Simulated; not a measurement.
# Cu2SrS2, HSE06: a self-consistent calculation at fixed positions

Program: an electronic-structure code (development build), plane waves with its own PAW datasets. The cell is a known structure type with other elements put in, at an estimated volume. It was generated, and needn't be a real material.

## Input

Lengths are in Å, energies in eV and positions fractional. Keys for the starting density, mixing and convergence are left out.

```yaml
crystal:
  lattice:
    - [2.03782357, 3.52961364, 0.0]
    - [-2.03782357, 3.52961364, 0.0]
    - [0.0, 0.0, 6.74757526]
  atoms:
    - { symbol: Cu, position: [0.3333, 0.3334, 0.37649] }
    - { symbol: Cu, position: [0.6667, 0.6666, 0.62351] }
    - { symbol: Sr, position: [0.0, 0.0, 0.0] }
    - { symbol: S, position: [0.3333, 0.3334, 0.7463] }
    - { symbol: S, position: [0.6667, 0.6666, 0.2537] }
kpoints:
  mp_grid: { grid: [2, 2, 1], shift: [0, 0, 0] }
magnetization:
  spin_polarized: false
scf:
  occupations: { method: cold, width: 0.1349 }
hamiltonian:
  pseudopotentials: { kind: paw }
  xc: hse06
basis:
  ecutwfc: 420
```

## Result

The hybrid ran on the mesh above. Its free energy and density were then corrected to a 5×5×3 mesh, by adding the change that a PBE run showed between the two meshes.

- Free energy: -18605.5968 eV per cell, -3721.1194 eV per atom (its zero depends on the PAW datasets)
- Valence electrons: 60
- k-points at the start of the run: 3
- Spin: not polarised

Electrons near each atom are the smooth valence density's integral over a sphere (radii in Å: Cu 1.40, Sr 1.40, S 1.32). The spheres may overlap, only waves up to 11 Å⁻¹ are summed, and the values aren't ionic charges.

| Atom | Electrons |
|---|---|
| Cu 1 | 18.39 |
| Cu 2 | 18.39 |
| Sr 3 | 8.06 |
| S 4 | 5.45 |
| S 5 | 5.45 |

Long-wave Fourier components of the smooth valence density, as its integral over the cell times exp(-iG·r), in electrons:

| h k l | d, Å | Re | Im |
|---|---|---|---|
| 0 0 1 | 6.748 | -17.5 | 0.00 |
| 0 1 0 | 3.530 | -13.5 | 0.00 |
| 1 0 0 | 3.530 | -13.5 | 0.00 |
| 1 1 0 | 3.530 | -13.5 | 0.00 |
| 0 0 2 | 3.374 | -0.55 | 0.00 |
| 0 1 1 | 3.128 | 2.38 | 0.00 |
| 0 1 -1 | 3.128 | 28.6 | 0.00 |
| 1 0 1 | 3.128 | 2.37 | 0.00 |
| 1 0 -1 | 3.128 | 28.6 | 0.00 |
| 1 1 1 | 3.128 | 28.6 | 0.00 |
| 1 1 -1 | 3.128 | 2.37 | 0.00 |
| 0 1 2 | 2.439 | 27.7 | 0.00 |
| 0 1 -2 | 2.439 | -17.8 | 0.00 |
| 1 0 2 | 2.439 | 27.7 | 0.00 |

This state isn't known to be the ground state.
